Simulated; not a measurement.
# RuF6Zn, r2SCAN +U: a self-consistent calculation at fixed positions

Program: an electronic-structure code (development build), plane waves with its own PAW datasets. The cell is a known structure type with other elements put in, then strained and with its atoms displaced. It was generated, and needn't be a real material.

## Input

Lengths are in Å, energies in eV and positions fractional. Keys for the starting density, mixing and convergence are left out.

```yaml
crystal:
  lattice:
    - [2.449936, 4.23647, 0.006918]
    - [-2.463344, 4.244211, 0.00423]
    - [0.006956, -2.82094, 4.530461]
  atoms:
    - { symbol: Ru, position: [0.981479, 0.00994, 0.999985], spin: 2.0 }
    - { symbol: F, position: [0.231478, 0.722674, 0.771586], spin: 0.0 }
    - { symbol: F, position: [0.82609, 0.248651, 0.734151], spin: 0.0 }
    - { symbol: F, position: [0.655732, 0.843168, 0.700747], spin: 0.0 }
    - { symbol: F, position: [0.766667, 0.377915, 0.270519], spin: 0.0 }
    - { symbol: F, position: [0.091629, 0.794916, 0.263967], spin: 0.0 }
    - { symbol: F, position: [0.354358, 0.08232, 0.213488], spin: 0.0 }
    - { symbol: Zn, position: [0.528752, 0.517843, 0.538469], spin: 0.0 }
kpoints:
  mp_grid: { grid: [5, 5, 4], shift: [0.0, 0.0, 0.0] }
magnetization:
  spin_polarized: true
scf:
  occupations: { method: methfessel_paxton, width: 0.0564 }
hamiltonian:
  pseudopotentials: { kind: paw }
  xc: r2scan
  hubbard:
    projectors: all-electron-ortho-atomic
    sites:
      - { species: Ru, l: d, u_eff: 0.84 }
      - { species: F, l: p, u_eff: 0.0 }
    v: [{ species: [Ru, F], l: [d, p], v: 0.57, r_cut: 2.093 }]
basis:
  ecutwfc: 500
```

## Result

- Free energy: -14072.5754 eV per cell, -1759.0719 eV per atom (its zero depends on the PAW datasets)
- Energy extrapolated to zero smearing: -14072.5754 eV per cell
- Valence electrons: 70
- k-points at the start of the run: 51
- Spin: collinear
- Total spin moment of the cell: about 2.0 μB

Electrons near each atom are the smooth valence density's integral over a sphere (radii in Å: Ru 1.40, F 0.96, Zn 1.40). The spheres may overlap, only waves up to 11 Å⁻¹ are summed, and the values aren't ionic charges. The spin moments are the program's own, from other spheres that don't overlap.

| Atom | Electrons | Spin moment, μB |
|---|---|---|
| Ru 1 | 16.77 | 1.01 |
| F 2 | 6.90 | 0.09 |
| F 3 | 6.90 | 0.03 |
| F 4 | 6.91 | 0.05 |
| F 5 | 6.81 | 0.07 |
| F 6 | 6.78 | 0.05 |
| F 7 | 6.83 | 0.07 |
| Zn 8 | 12.94 | 0.01 |

Long-wave Fourier components of the smooth valence density, as its integral over the cell times exp(-iG·r), in electrons:

| h k l | d, Å | Re | Im |
|---|---|---|---|
| 0 0 1 | 4.534 | 0.99 | 2.15 |
| 0 1 0 | 4.063 | 7.11 | 4.00 |
| 1 0 0 | 4.055 | 4.33 | 5.45 |
| 1 1 -1 | 4.045 | 3.99 | -1.20 |
| 0 1 -1 | 3.608 | 25.9 | 0.00 |
| 1 1 0 | 3.603 | 27.0 | -6.21 |
| 1 0 -1 | 3.598 | 25.3 | -0.75 |
| 0 1 1 | 2.658 | 11.0 | -4.10 |
| 1 0 1 | 2.657 | 9.87 | -7.59 |
| 1 1 -2 | 2.650 | 9.76 | -1.70 |
| 1 -1 0 | 2.457 | 2.12 | -4.68 |
| 1 2 -1 | 2.454 | 5.97 | -3.98 |
| 2 1 -1 | 2.447 | 0.22 | 2.21 |
| 1 1 1 | 2.292 | -0.74 | 6.15 |

This state isn't known to be the ground state.
